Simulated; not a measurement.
# KBrO3, a composed functional: a self-consistent calculation at fixed positions

Program: an electronic-structure code (development build), plane waves with its own PAW datasets. The cell is a known structure type with other elements put in, at an estimated volume, with no exact symmetry. It was generated, and needn't be a real material.

## Input

Lengths are in Å, energies in eV and positions fractional. Keys for the starting density, mixing and convergence are left out.

```yaml
crystal:
  lattice:
    - [4.4338263, 0.06980633, -0.05472547]
    - [0.37892621, 4.37710674, -0.11555239]
    - [0.25935483, 0.17847571, 4.34748228]
  atoms:
    - { symbol: K, position: [0.966139, 0.001042, 0.968202] }
    - { symbol: Br, position: [0.50721, 0.507728, 0.513831] }
    - { symbol: O, position: [0.575385, 0.589858, 0.134511] }
    - { symbol: O, position: [0.128442, 0.604516, 0.604175] }
    - { symbol: O, position: [0.564523, 0.138988, 0.578274] }
kpoints:
  mp_grid: { grid: [4, 4, 4], shift: [0.0, 0.5, 0.5] }
magnetization:
  spin_polarized: false
scf:
  occupations: { method: cold, width: 0.065 }
  lower_state_search: "off"
hamiltonian:
  pseudopotentials: { kind: paw }
  xc: { exchange: { rpw86: 0.34, rpbe: 0.66 }, correlation: pbesol }
basis:
  ecutwfc: 420
```

## Result

- Free energy: -6066.2193 eV per cell, -1213.2439 eV per atom (its zero depends on the PAW datasets)
- Energy extrapolated to zero smearing: -6066.2193 eV per cell
- Valence electrons: 34
- k-points at the start of the run: 32
- Spin: not polarised

Electrons near each atom are the smooth valence density's integral over a sphere (radii in Å: K 1.40, Br 1.40, O 0.95). The spheres may overlap, only waves up to 11 Å⁻¹ are summed, and the values aren't ionic charges.

| Atom | Electrons |
|---|---|
| K 1 | 7.88 |
| Br 2 | 7.98 |
| O 3 | 5.69 |
| O 4 | 5.69 |
| O 5 | 5.77 |

Long-wave Fourier components of the smooth valence density, as the integral over the cell of the density times exp(-iG·r), in electrons:

| h k l | d, Å | Re | Im |
|---|---|---|---|
| 1 0 0 | 4.407 | -3.61 | 2.29 |
| 0 1 0 | 4.372 | -2.84 | 2.24 |
| 0 0 1 | 4.353 | -3.01 | 3.46 |
| 1 1 0 | 3.274 | 8.75 | 5.93 |
| 1 0 1 | 3.171 | 8.82 | 7.17 |
| 0 1 1 | 3.108 | 7.27 | 5.11 |
| 0 1 -1 | 3.062 | 3.51 | -0.54 |
| 1 0 -1 | 3.028 | 3.39 | -0.40 |
| 1 -1 0 | 2.957 | 3.29 | 0.15 |
| 1 1 1 | 2.676 | -1.89 | -9.13 |
| 1 1 -1 | 2.561 | 12.0 | -6.38 |
| 1 -1 1 | 2.470 | 11.4 | -3.60 |
| 1 -1 -1 | 2.423 | 10.2 | 7.86 |
| 2 0 0 | 2.203 | 8.41 | -7.44 |

This state isn't known to be the ground state.
